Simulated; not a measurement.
# Ga2Ni4Hf2, r2SCAN: a self-consistent calculation at fixed positions

Program: an electronic-structure code (development build), plane waves with its own PAW datasets. The cell is a slab in vacuum. It was generated, and needn't be a real material.

## Input

Lengths are in Å, energies in eV and positions fractional. Keys for the starting density, mixing and convergence are left out.

```yaml
crystal:
  lattice:
    - [4.253897, 0.0, 0.0]
    - [-0.009229, 6.078559, 0.0]
    - [0.0, 0.0, 19.49130759]
  atoms:
    - { symbol: Ga, position: [0.267076, 0.247145, 0.4503967] }
    - { symbol: Ga, position: [0.776392, 0.736398, 0.55407825] }
    - { symbol: Ni, position: [0.756558, 0.518125, 0.43609183] }
    - { symbol: Ni, position: [0.237266, 0.030751, 0.56390817] }
    - { symbol: Ni, position: [0.76932, 0.973097, 0.44478073] }
    - { symbol: Ni, position: [0.24579, 0.469902, 0.54608892] }
    - { symbol: Hf, position: [0.235537, 0.723203, 0.4389692] }
    - { symbol: Hf, position: [0.732865, 0.232298, 0.5595799] }
kpoints:
  mp_grid: { grid: [4, 3, 1], shift: [0.5, 0.0, 0.0] }
magnetization:
  spin_polarized: false
scf:
  occupations: { method: fermi_dirac }
  lower_state_search: "off"
hamiltonian:
  pseudopotentials: { kind: paw }
  xc: r2scan
efield:
  axis: 3
  dipole_correction: true
  amplitude: 0.076
basis:
  ecutwfc: 500
```

## Result

- Free energy: -62424.9205 eV per cell, -7803.1151 eV per atom (its zero depends on the PAW datasets)
- Energy extrapolated to zero smearing: -62424.8021 eV per cell
- Valence electrons: 150
- k-points at the start of the run: 6
- Spin: not polarised

Electrons near each atom are the smooth valence density's integral over a sphere (radii in Å: Ga 1.40, Ni 1.38, Hf 1.40). The spheres may overlap, only waves up to 11 Å⁻¹ are summed, and the values aren't ionic charges.

| Atom | Electrons |
|---|---|
| Ga 1 | 12.19 |
| Ga 2 | 12.04 |
| Ni 3 | 17.69 |
| Ni 4 | 17.68 |
| Ni 5 | 17.64 |
| Ni 6 | 17.84 |
| Hf 7 | 24.04 |
| Hf 8 | 24.03 |

Long-wave Fourier components of the smooth valence density, as its integral over the cell times exp(-iG·r), in electrons:

| h k l | d, Å | Re | Im |
|---|---|---|---|
| 0 0 1 | 19.491 | -139 | -0.87 |
| 0 0 2 | 9.746 | 108 | 1.40 |
| 0 0 3 | 6.497 | -64.6 | -1.39 |
| 0 1 0 | 6.079 | -2.26 | -1.87 |
| 0 1 1 | 5.803 | 15.4 | 6.52 |
| 0 1 -1 | 5.803 | -10.7 | -2.62 |
| 0 1 2 | 5.158 | -26.0 | -9.82 |
| 0 1 -2 | 5.158 | 20.8 | 5.50 |
| 0 0 4 | 4.873 | 16.8 | 0.78 |
| 0 1 3 | 4.439 | 32.1 | 10.6 |
| 0 1 -3 | 4.439 | -26.1 | -5.87 |
| 1 0 0 | 4.254 | 4.47 | -0.22 |
| 1 0 1 | 4.156 | -4.03 | -0.36 |
| 1 0 -1 | 4.156 | -4.24 | 1.37 |

This state isn't known to be the ground state.
